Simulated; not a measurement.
# Cu4O4, PBE +U: a self-consistent calculation at fixed positions

Program: an electronic-structure code (development build), plane waves with its own PAW datasets. The cell matches entry 9015568 of the Crystallography Open Database, at 0.971 times its volume per atom.

## Input

Lengths are in Å, energies in eV and positions fractional. Keys for the starting density, mixing and convergence are left out.

```yaml
crystal:
  lattice:
    - [2.316839, 1.721304, 0.0]
    - [4.633678, -3.442608, 0.0]
    - [0.761833, 0.0, -5.011376]
  atoms:
    - { symbol: Cu, position: [0.5, 0.0, 0.0], spin: 1.0 }
    - { symbol: Cu, position: [0.5, 0.5, 0.0], spin: 1.0 }
    - { symbol: Cu, position: [0.0, 0.25, 0.5], spin: 1.0 }
    - { symbol: Cu, position: [0.0, 0.75, 0.5], spin: 1.0 }
    - { symbol: O, position: [0.4621, 0.26895, 0.75] }
    - { symbol: O, position: [0.4621, 0.76895, 0.75] }
    - { symbol: O, position: [0.5379, 0.23105, 0.25] }
    - { symbol: O, position: [0.5379, 0.73105, 0.25] }
kpoints:
  mp_grid: { grid: [6, 3, 4], shift: [0.0, 0.0, 0.0] }
magnetization:
  spin_polarized: true
scf:
  occupations: { method: fermi_dirac }
hamiltonian:
  pseudopotentials: { kind: paw }
  xc: pbe
  hubbard:
    projectors: all-electron-ortho-atomic
    sites: [{ species: Cu, l: d, u_eff: 6.02 }]
basis:
  ecutwfc: 420
```

## Result

- Free energy: -28760.0575 eV per cell, -3595.0072 eV per atom (its zero depends on the PAW datasets)
- Energy extrapolated to zero smearing: -28760.0537 eV per cell
- Valence electrons: 100
- k-points at the start of the run: 38
- Spin: collinear
- Total spin moment of the cell: about 0.0 μB

Electrons near each atom are the smooth valence density's integral over a sphere (radii in Å: Cu 1.40, O 0.95). The spheres may overlap, only waves up to 11 Å⁻¹ are summed, and the values aren't ionic charges. The spin moments are the program's own, from other spheres that don't overlap.

| Atom | Electrons | Spin moment, μB |
|---|---|---|
| Cu 1 | 19.28 | -0.56 |
| Cu 2 | 19.28 | -0.56 |
| Cu 3 | 19.28 | 0.56 |
| Cu 4 | 19.28 | 0.56 |
| O 5 | 5.73 | 0.00 |
| O 6 | 5.73 | 0.00 |
| O 7 | 5.73 | 0.00 |
| O 8 | 5.73 | 0.00 |

Long-wave Fourier components of the smooth valence density, as its integral over the cell times exp(-iG·r), in electrons:

| h k l | d, Å | Re | Im |
|---|---|---|---|
| 0 2 0 | 2.752 | -16.2 | 0.00 |
| 1 0 0 | 2.752 | -16.2 | 0.00 |
| 0 2 1 | 2.510 | 49.2 | 0.00 |
| 1 0 1 | 2.510 | -49.2 | 0.00 |
| 0 0 2 | 2.506 | 37.3 | 0.00 |
| 0 2 -1 | 2.325 | 54.0 | 0.00 |
| 1 0 -1 | 2.325 | -54.0 | 0.00 |
| 1 2 0 | 2.291 | -35.9 | 0.00 |
| 0 2 2 | 1.942 | 11.2 | 0.00 |
| 1 0 2 | 1.942 | 11.2 | 0.00 |
| 1 2 2 | 1.833 | -53.0 | 0.00 |
| 0 2 -2 | 1.775 | 9.80 | 0.00 |
| 1 0 -2 | 1.775 | 9.80 | 0.00 |
| 1 -2 0 | 1.721 | -31.5 | 0.00 |

This state isn't known to be the ground state.
